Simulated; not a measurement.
# V2Sm2Br6, PBE: a self-consistent calculation at fixed positions

Program: an electronic-structure code (development build), plane waves with its own PAW datasets. The cell is a known structure type with other elements put in, then strained and with its atoms displaced. It was generated, and needn't be a real material.

## Input

Lengths are in Å, energies in eV and positions fractional. Keys for the starting density, mixing and convergence are left out.

```yaml
crystal:
  lattice:
    - [3.509146, 6.064485, 0.004918]
    - [-3.508291, 6.063991, -0.00163]
    - [0.005467, 0.001585, 5.844368]
  atoms:
    - { symbol: V, position: [0.9882, 0.00593, 0.001345] }
    - { symbol: V, position: [0.991313, 0.000739, 0.491666] }
    - { symbol: Sm, position: [0.336239, 0.328908, 0.738781] }
    - { symbol: Sm, position: [0.671246, 0.664092, 0.227879] }
    - { symbol: Br, position: [0.169367, 0.154843, 0.251393] }
    - { symbol: Br, position: [0.839578, 0.320497, 0.747059] }
    - { symbol: Br, position: [0.692643, 0.147434, 0.243926] }
    - { symbol: Br, position: [0.838028, 0.854632, 0.74371] }
    - { symbol: Br, position: [0.155544, 0.679668, 0.239505] }
    - { symbol: Br, position: [0.330275, 0.84504, 0.746959] }
kpoints:
  mp_grid: { grid: [3, 3, 3], shift: [0.0, 0.0, 0.0] }
magnetization:
  spin_polarized: false
scf:
  occupations: { method: fermi_dirac }
  lower_state_search: "off"
hamiltonian:
  pseudopotentials: { kind: paw }
  xc: pbe
basis:
  ecutwfc: 420
```

## Result

- Free energy: -39009.2153 eV per cell, -3900.9215 eV per atom (its zero depends on the PAW datasets)
- Energy extrapolated to zero smearing: -39008.1728 eV per cell
- Valence electrons: 100
- k-points at the start of the run: 14
- Spin: not polarised

Electrons near each atom are the smooth valence density's integral over a sphere (radii in Å: V 1.40, Sm 1.40, Br 1.40). The spheres may overlap, only waves up to 11 Å⁻¹ are summed, and the values aren't ionic charges.

| Atom | Electrons |
|---|---|
| V 1 | 12.77 |
| V 2 | 12.74 |
| Sm 3 | 13.65 |
| Sm 4 | 13.66 |
| Br 5 | 6.24 |
| Br 6 | 6.26 |
| Br 7 | 6.38 |
| Br 8 | 6.33 |
| Br 9 | 6.26 |
| Br 10 | 6.19 |

Long-wave Fourier components of the smooth valence density, as its integral over the cell times exp(-iG·r), in electrons:

| h k l | d, Å | Re | Im |
|---|---|---|---|
| 1 0 0 | 6.074 | 17.0 | 2.10 |
| 0 1 0 | 6.074 | 18.3 | -0.81 |
| 1 1 0 | 6.064 | 16.4 | 1.08 |
| 0 0 1 | 5.844 | 1.02 | -0.60 |
| 1 0 1 | 4.215 | 12.0 | 0.41 |
| 0 1 -1 | 4.214 | -13.5 | 1.93 |
| 1 1 1 | 4.209 | -12.1 | -2.21 |
| 0 1 1 | 4.208 | 12.3 | 1.53 |
| 1 0 -1 | 4.208 | -12.6 | 3.72 |
| 1 1 -1 | 4.207 | 11.8 | -1.29 |
| 1 -1 0 | 3.509 | 31.3 | 1.34 |
| 2 1 0 | 3.503 | 31.1 | 3.22 |
| 1 2 0 | 3.503 | 31.3 | 1.16 |
| 2 0 0 | 3.037 | -1.03 | 3.27 |

This state isn't known to be the ground state.
